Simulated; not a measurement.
# RbTe, HSE06: a self-consistent calculation at fixed positions

Program: an electronic-structure code (development build), plane waves with its own PAW datasets. The cell is a known structure type with other elements put in, at an estimated volume. It was generated, and needn't be a real material.

## Input

Lengths are in Å, energies in eV and positions fractional. Keys for the starting density, mixing and convergence are left out.

```yaml
crystal:
  lattice:
    - [0.0, 3.570582, 3.570582]
    - [3.570582, 0.0, 3.570582]
    - [3.570582, 3.570582, 0.0]
  atoms:
    - { symbol: Rb, position: [0.0, 0.0, 0.0] }
    - { symbol: Te, position: [0.5, 0.5, 0.5] }
kpoints:
  mp_grid: { grid: [3, 3, 3], shift: [0, 0, 0] }
magnetization:
  spin_polarized: false
scf:
  occupations: { method: gaussian, width: 0.0941 }
hamiltonian:
  pseudopotentials: { kind: paw }
  xc: hse06
basis:
  ecutwfc: 420
```

## Result

The hybrid ran on the mesh above. Its free energy and density were then corrected to a 5×5×5 mesh, by adding the change that a PBE run showed between the two meshes.

- Free energy: -10254.6913 eV per cell, -5127.3456 eV per atom (its zero depends on the PAW datasets)
- Valence electrons: 25
- k-points at the start of the run: 4
- Spin: not polarised

Electrons near each atom are the smooth valence density's integral over a sphere (radii in Å: Rb 1.40, Te 1.40). The spheres may overlap, only waves up to 11 Å⁻¹ are summed, and the values aren't ionic charges.

| Atom | Electrons |
|---|---|
| Rb 1 | 7.48 |
| Te 2 | 14.01 |

Long-wave Fourier components of the smooth valence density, as its integral over the cell times exp(-iG·r), in electrons:

| h k l | d, Å | Re | Im |
|---|---|---|---|
| 0 1 0 | 4.123 | -6.08 | 0.00 |
| 1 0 0 | 4.123 | -6.08 | 0.00 |
| 0 0 1 | 4.123 | -6.08 | 0.00 |
| 1 1 1 | 4.123 | -6.08 | 0.00 |
| 1 1 0 | 3.571 | 15.8 | 0.00 |
| 0 1 1 | 3.571 | 15.8 | 0.00 |
| 1 0 1 | 3.571 | 15.8 | 0.00 |
| 1 -1 0 | 2.525 | 11.1 | 0.00 |
| 0 1 -1 | 2.525 | 11.1 | 0.00 |
| 1 0 -1 | 2.525 | 11.1 | 0.00 |
| 1 1 2 | 2.525 | 11.1 | 0.00 |
| 1 2 1 | 2.525 | 11.1 | 0.00 |
| 2 1 1 | 2.525 | 11.1 | 0.00 |
| 0 2 1 | 2.153 | -4.27 | 0.00 |

This state isn't known to be the ground state.
